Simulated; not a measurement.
# CsI3Au, r2SCAN: a self-consistent calculation at fixed positions

Program: an electronic-structure code (development build), plane waves with its own PAW datasets. The cell is a known structure type with other elements put in, at an estimated volume. It was generated, and needn't be a real material.

## Input

Lengths are in Å, energies in eV and positions fractional. Keys for the starting density, mixing and convergence are left out.

```yaml
crystal:
  lattice:
    - [5.218384, 0.0, 0.0]
    - [0.0, 5.218384, 0.0]
    - [0.0, 0.0, 5.218384]
  atoms:
    - { symbol: Cs, position: [0.5, 0.5, 0.5] }
    - { symbol: I, position: [0.5, 0.0, 0.0] }
    - { symbol: I, position: [0.0, 0.5, 0.0] }
    - { symbol: I, position: [0.0, 0.0, 0.5] }
    - { symbol: Au, position: [0.0, 0.0, 0.0] }
kpoints:
  mp_grid: { grid: [4, 4, 4], shift: [0.0, 0.0, 0.0] }
magnetization:
  spin_polarized: false
scf:
  occupations: { method: fermi_dirac, width: 0.0352 }
  lower_state_search: "off"
hamiltonian:
  pseudopotentials: { kind: paw }
  xc: r2scan
basis:
  ecutwfc: 500
```

## Result

- Free energy: -41434.7687 eV per cell, -8286.9537 eV per atom (its zero depends on the PAW datasets)
- Energy extrapolated to zero smearing: -41434.7656 eV per cell
- Valence electrons: 79
- k-points at the start of the run: 10
- Spin: not polarised

Electrons near each atom are the smooth valence density's integral over a sphere (radii in Å: Cs 1.40, I 1.40, Au 1.40). The spheres may overlap, only waves up to 11 Å⁻¹ are summed, and the values aren't ionic charges.

| Atom | Electrons |
|---|---|
| Cs 1 | 6.71 |
| I 2 | 15.30 |
| I 3 | 15.30 |
| I 4 | 15.30 |
| Au 5 | 18.26 |

Long-wave Fourier components of the smooth valence density, as the integral over the cell of the density times exp(-iG·r), in electrons:

| h k l | d, Å | Re | Im |
|---|---|---|---|
| 0 0 1 | 5.218 | 23.9 | 0.00 |
| 0 1 0 | 5.218 | 23.9 | 0.00 |
| 1 0 0 | 5.218 | 23.9 | 0.00 |
| 0 1 1 | 3.690 | 5.90 | 0.00 |
| 0 1 -1 | 3.690 | 5.90 | 0.00 |
| 1 0 1 | 3.690 | 5.90 | 0.00 |
| 1 0 -1 | 3.690 | 5.90 | 0.00 |
| 1 1 0 | 3.690 | 5.90 | 0.00 |
| 1 -1 0 | 3.690 | 5.90 | 0.00 |
| 1 1 1 | 3.013 | -21.7 | 0.00 |
| 1 1 -1 | 3.013 | -21.7 | 0.00 |
| 1 -1 1 | 3.013 | -21.7 | 0.00 |
| 1 -1 -1 | 3.013 | -21.7 | 0.00 |
| 0 0 2 | 2.609 | 38.9 | 0.00 |

This state isn't known to be the ground state.
